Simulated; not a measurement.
# Zn2Mg4N8, a composed functional: a self-consistent calculation at fixed positions

Program: an electronic-structure code (development build), plane waves with its own PAW datasets. The cell is a known structure type with other elements put in, at an estimated volume. It was generated, and needn't be a real material.

## Input

Lengths are in Å, energies in eV and positions fractional. Keys for the starting density, mixing and convergence are left out.

```yaml
crystal:
  lattice:
    - [0.0, 4.361095, 4.361095]
    - [4.361095, 0.0, 4.361095]
    - [4.361095, 4.361095, 0.0]
  atoms:
    - { symbol: Zn, position: [0.0, 0.0, 0.0] }
    - { symbol: Zn, position: [0.25, 0.25, 0.25] }
    - { symbol: Mg, position: [0.625, 0.625, 0.625] }
    - { symbol: Mg, position: [0.125, 0.625, 0.625] }
    - { symbol: Mg, position: [0.625, 0.625, 0.125] }
    - { symbol: Mg, position: [0.625, 0.125, 0.625] }
    - { symbol: "N", position: [0.389, 0.389, 0.389] }
    - { symbol: "N", position: [0.417, 0.861, 0.861] }
    - { symbol: "N", position: [0.389, 0.389, 0.833] }
    - { symbol: "N", position: [0.861, 0.417, 0.861] }
    - { symbol: "N", position: [0.833, 0.389, 0.389] }
    - { symbol: "N", position: [0.861, 0.861, 0.861] }
    - { symbol: "N", position: [0.389, 0.833, 0.389] }
    - { symbol: "N", position: [0.861, 0.861, 0.417] }
kpoints:
  mp_grid: { grid: [4, 4, 4], shift: [0.0, 0.0, 0.0] }
magnetization:
  spin_polarized: false
scf:
  occupations: { method: cold, width: 0.1678 }
  lower_state_search: "off"
hamiltonian:
  pseudopotentials: { kind: paw }
  xc: { exchange: { slater: 0.84, pbe: 0.16 }, correlation: pbe }
basis:
  ecutwfc: 420
```

## Result

- Free energy: -16983.4164 eV per cell, -1213.1012 eV per atom (its zero depends on the PAW datasets)
- Energy extrapolated to zero smearing: -16983.4109 eV per cell
- Valence electrons: 104
- k-points at the start of the run: 8
- Spin: not polarised

Electrons near each atom are the smooth valence density's integral over a sphere (radii in Å: Zn 1.40, Mg 1.40, N 1.02). The spheres may overlap, only waves up to 11 Å⁻¹ are summed, and the values aren't ionic charges.

| Atom | Electrons |
|---|---|
| Zn 1 | 11.39 |
| Zn 2 | 11.39 |
| Mg 3 | 10.04 |
| Mg 4 | 10.04 |
| Mg 5 | 10.04 |
| Mg 6 | 10.04 |
| N 7 | 4.50 |
| N 8 | 4.50 |
| N 9 | 4.50 |
| N 10 | 4.50 |
| N 11 | 4.50 |
| N 12 | 4.50 |
| N 13 | 4.50 |
| N 14 | 4.50 |

Long-wave Fourier components of the smooth valence density, as its integral over the cell times exp(-iG·r), in electrons:

| h k l | d, Å | Re | Im |
|---|---|---|---|
| 0 0 1 | 5.036 | -5.08 | 5.08 |
| 0 1 0 | 5.036 | -5.08 | 5.08 |
| 1 0 0 | 5.036 | -5.08 | 5.08 |
| 1 1 1 | 5.036 | -5.08 | -5.08 |
| 1 2 1 | 3.084 | 17.8 | 0.00 |
| 2 1 1 | 3.084 | 17.8 | 0.00 |
| 0 1 -1 | 3.084 | 17.8 | 0.00 |
| 1 0 -1 | 3.084 | 17.8 | 0.00 |
| 1 1 2 | 3.084 | 17.8 | 0.00 |
| 1 -1 0 | 3.084 | 17.8 | 0.00 |
| 0 1 2 | 2.630 | 16.4 | 16.4 |
| 0 2 1 | 2.630 | 16.4 | 16.4 |
| 1 0 2 | 2.630 | 16.4 | 16.4 |
| 1 1 -1 | 2.630 | 16.4 | -16.4 |

This state isn't known to be the ground state.
